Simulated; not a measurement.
# Au2Zr6, PBEsol: a self-consistent calculation at fixed positions

Program: an electronic-structure code (development build), plane waves with its own PAW datasets. The cell matches entry 1510331 of the Crystallography Open Database, at 1.048 times its volume per atom.

## Input

Lengths are in Å, energies in eV and positions fractional. Keys for the starting density, mixing and convergence are left out.

```yaml
crystal:
  lattice:
    - [5.573288, 0.0, 0.0]
    - [0.0, 5.573288, 0.0]
    - [0.0, 0.0, 5.573288]
  atoms:
    - { symbol: Au, position: [0.0, 0.0, 0.0] }
    - { symbol: Au, position: [0.5, 0.5, 0.5] }
    - { symbol: Zr, position: [0.25, 0.0, 0.5] }
    - { symbol: Zr, position: [0.5, 0.75, 0.0] }
    - { symbol: Zr, position: [0.75, 0.0, 0.5] }
    - { symbol: Zr, position: [0.5, 0.25, 0.0] }
    - { symbol: Zr, position: [0.0, 0.5, 0.75] }
    - { symbol: Zr, position: [0.0, 0.5, 0.25] }
kpoints:
  mp_grid: { grid: [3, 3, 3], shift: [0.5, 0.5, 0.5] }
magnetization:
  spin_polarized: false
scf:
  occupations: { method: cold, width: 0.026 }
  lower_state_search: "off"
hamiltonian:
  pseudopotentials: { kind: paw }
  xc: pbesol
basis:
  ecutwfc: 420
```

## Result

- Free energy: -50789.0375 eV per cell, -6348.6297 eV per atom (its zero depends on the PAW datasets)
- Energy extrapolated to zero smearing: -50789.0359 eV per cell
- Valence electrons: 110
- k-points at the start of the run: 4
- Spin: not polarised

Electrons near each atom are the smooth valence density's integral over a sphere (radii in Å: Au 1.40, Zr 1.40). The spheres may overlap, only waves up to 11 Å⁻¹ are summed, and the values aren't ionic charges.

| Atom | Electrons |
|---|---|
| Au 1 | 17.89 |
| Au 2 | 17.89 |
| Zr 3 | 10.08 |
| Zr 4 | 10.08 |
| Zr 5 | 10.08 |
| Zr 6 | 10.08 |
| Zr 7 | 10.08 |
| Zr 8 | 10.08 |

Long-wave Fourier components of the smooth valence density, as its integral over the cell times exp(-iG·r), in electrons:

| h k l | d, Å | Re | Im |
|---|---|---|---|
| 0 1 1 | 3.941 | 12.9 | 0.00 |
| 0 1 -1 | 3.941 | 12.9 | 0.00 |
| 1 0 1 | 3.941 | 12.9 | 0.00 |
| 1 0 -1 | 3.941 | 12.9 | 0.00 |
| 1 1 0 | 3.941 | 12.9 | 0.00 |
| 1 -1 0 | 3.941 | 12.9 | 0.00 |
| 0 0 2 | 2.787 | 32.9 | 0.00 |
| 0 2 0 | 2.787 | 32.9 | 0.00 |
| 2 0 0 | 2.787 | 32.9 | 0.00 |
| 0 1 2 | 2.493 | 18.3 | 0.00 |
| 0 1 -2 | 2.493 | 18.3 | 0.00 |
| 0 2 1 | 2.493 | -18.3 | 0.00 |
| 0 2 -1 | 2.493 | -18.3 | 0.00 |
| 1 0 2 | 2.493 | -18.3 | 0.00 |

This state isn't known to be the ground state.
